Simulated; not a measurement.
# Ba2N, HSE06: a self-consistent calculation at fixed positions

Program: an electronic-structure code (development build), plane waves with its own PAW datasets. The cell matches entry 1535917 of the Crystallography Open Database, at 1.040 times its volume per atom.

## Input

Lengths are in Å, energies in eV and positions fractional. Keys for the starting density, mixing and convergence are left out.

```yaml
crystal:
  lattice:
    - [2.021805, 3.501864, 0.0]
    - [-2.021805, 3.501864, 0.0]
    - [-2.021805, 1.167285, 7.457059]
  atoms:
    - { symbol: Ba, position: [0.2669, 0.4662, 0.8007] }
    - { symbol: Ba, position: [0.7331, 0.5338, 0.1993] }
    - { symbol: "N", position: [0.0, 0.0, 0.0] }
kpoints:
  mp_grid: { grid: [3, 3, 1], shift: [0, 0, 0] }
magnetization:
  spin_polarized: false
scf:
  occupations: { method: fermi_dirac }
hamiltonian:
  pseudopotentials: { kind: paw }
  xc: hse06
basis:
  ecutwfc: 420
```

## Result

The hybrid ran on the mesh above. Its free energy and density were then corrected to a 5×5×3 mesh, by adding the change that a PBE run showed between the two meshes.

- Free energy: -12293.7758 eV per cell, -4097.9253 eV per atom (its zero depends on the PAW datasets)
- Valence electrons: 25
- k-points at the start of the run: 4
- Spin: not polarised

Electrons near each atom are the smooth valence density's integral over a sphere (radii in Å: Ba 1.40, N 1.02). The spheres may overlap, only waves up to 11 Å⁻¹ are summed, and the values aren't ionic charges.

| Atom | Electrons |
|---|---|
| Ba 1 | 7.40 |
| Ba 2 | 7.40 |
| N 3 | 4.66 |

Long-wave Fourier components of the smooth valence density, as its integral over the cell times exp(-iG·r), in electrons:

| h k l | d, Å | Re | Im |
|---|---|---|---|
| 0 0 1 | 7.457 | 10.0 | 0.00 |
| 0 0 2 | 3.728 | -3.29 | 0.00 |
| 0 1 1 | 3.460 | 3.16 | 0.00 |
| 1 0 0 | 3.460 | 3.15 | 0.00 |
| 1 1 0 | 3.460 | 3.15 | 0.00 |
| 0 1 0 | 3.342 | -4.17 | 0.00 |
| 1 0 -1 | 3.342 | -4.16 | 0.00 |
| 1 1 1 | 3.342 | -4.16 | 0.00 |
| 0 1 2 | 2.968 | 9.78 | 0.00 |
| 1 0 1 | 2.968 | 9.78 | 0.00 |
| 1 1 -1 | 2.968 | 9.78 | 0.00 |
| 0 1 -1 | 2.758 | 0.29 | 0.00 |
| 1 0 -2 | 2.758 | 0.28 | 0.00 |
| 1 1 2 | 2.758 | 0.28 | 0.00 |

This state isn't known to be the ground state.
